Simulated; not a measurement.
# Ti2S2, r2SCAN: a self-consistent calculation at fixed positions

Program: an electronic-structure code (development build), plane waves with its own PAW datasets. The cell is a known structure type with other elements put in, at an estimated volume. It was generated, and needn't be a real material.

## Input

Lengths are in Å, energies in eV and positions fractional. Keys for the starting density, mixing and convergence are left out.

```yaml
crystal:
  lattice:
    - [2.62467966, 2.62467966, 0.0]
    - [-2.62467966, 2.62467966, 0.0]
    - [0.0, 0.0, 5.24935932]
  atoms:
    - { symbol: Ti, position: [0.0, 0.0, 0.0], spin: 2.0 }
    - { symbol: Ti, position: [0.5, 0.5, 0.5], spin: 2.0 }
    - { symbol: S, position: [0.0, 0.0, 0.5] }
    - { symbol: S, position: [0.5, 0.5, 0.0] }
kpoints:
  mp_grid: { grid: [5, 5, 4], shift: [0.5, 0.5, 0.5] }
magnetization:
  spin_polarized: true
scf:
  occupations: { method: fermi_dirac, width: 0.0163 }
hamiltonian:
  pseudopotentials: { kind: paw }
  xc: r2scan
basis:
  ecutwfc: 500
```

## Result

- Free energy: -6825.7449 eV per cell, -1706.4362 eV per atom (its zero depends on the PAW datasets)
- Energy extrapolated to zero smearing: -6825.7437 eV per cell
- Valence electrons: 36
- k-points at the start of the run: 50 (the crystal's symmetry wasn't imposed)
- Spin: collinear
- Total spin moment of the cell: about 0.0 μB

Electrons near each atom are the smooth valence density's integral over a sphere (radii in Å: Ti 1.40, S 1.32). The spheres may overlap, only waves up to 11 Å⁻¹ are summed, and the values aren't ionic charges. The spin moments are the program's own, from other spheres that don't overlap.

| Atom | Electrons | Spin moment, μB |
|---|---|---|
| Ti 1 | 10.70 | 1.32 |
| Ti 2 | 10.70 | -1.32 |
| S 3 | 5.51 | -0.01 |
| S 4 | 5.51 | 0.01 |

Long-wave Fourier components of the smooth valence density, as the integral over the cell of the density times exp(-iG·r), in electrons:

| h k l | d, Å | Re | Im |
|---|---|---|---|
| 0 1 1 | 3.031 | 9.29 | 0.00 |
| 0 1 -1 | 3.031 | 9.29 | 0.00 |
| 1 0 1 | 3.031 | 9.31 | 0.00 |
| 1 0 -1 | 3.031 | 9.31 | 0.00 |
| 0 0 2 | 2.625 | 17.0 | 0.00 |
| 1 1 0 | 2.625 | 17.1 | 0.00 |
| 1 -1 0 | 2.625 | 17.1 | 0.00 |
| 1 1 1 | 2.348 | 0.08 | 0.00 |
| 1 1 -1 | 2.348 | -0.08 | 0.00 |
| 1 -1 1 | 2.348 | 0.08 | 0.00 |
| 1 -1 -1 | 2.348 | -0.08 | 0.00 |
| 1 0 2 | 2.143 | 0.06 | 0.00 |
| 1 0 -2 | 2.143 | -0.06 | 0.00 |
| 0 2 0 | 1.856 | 9.79 | 0.00 |

This state isn't known to be the ground state.
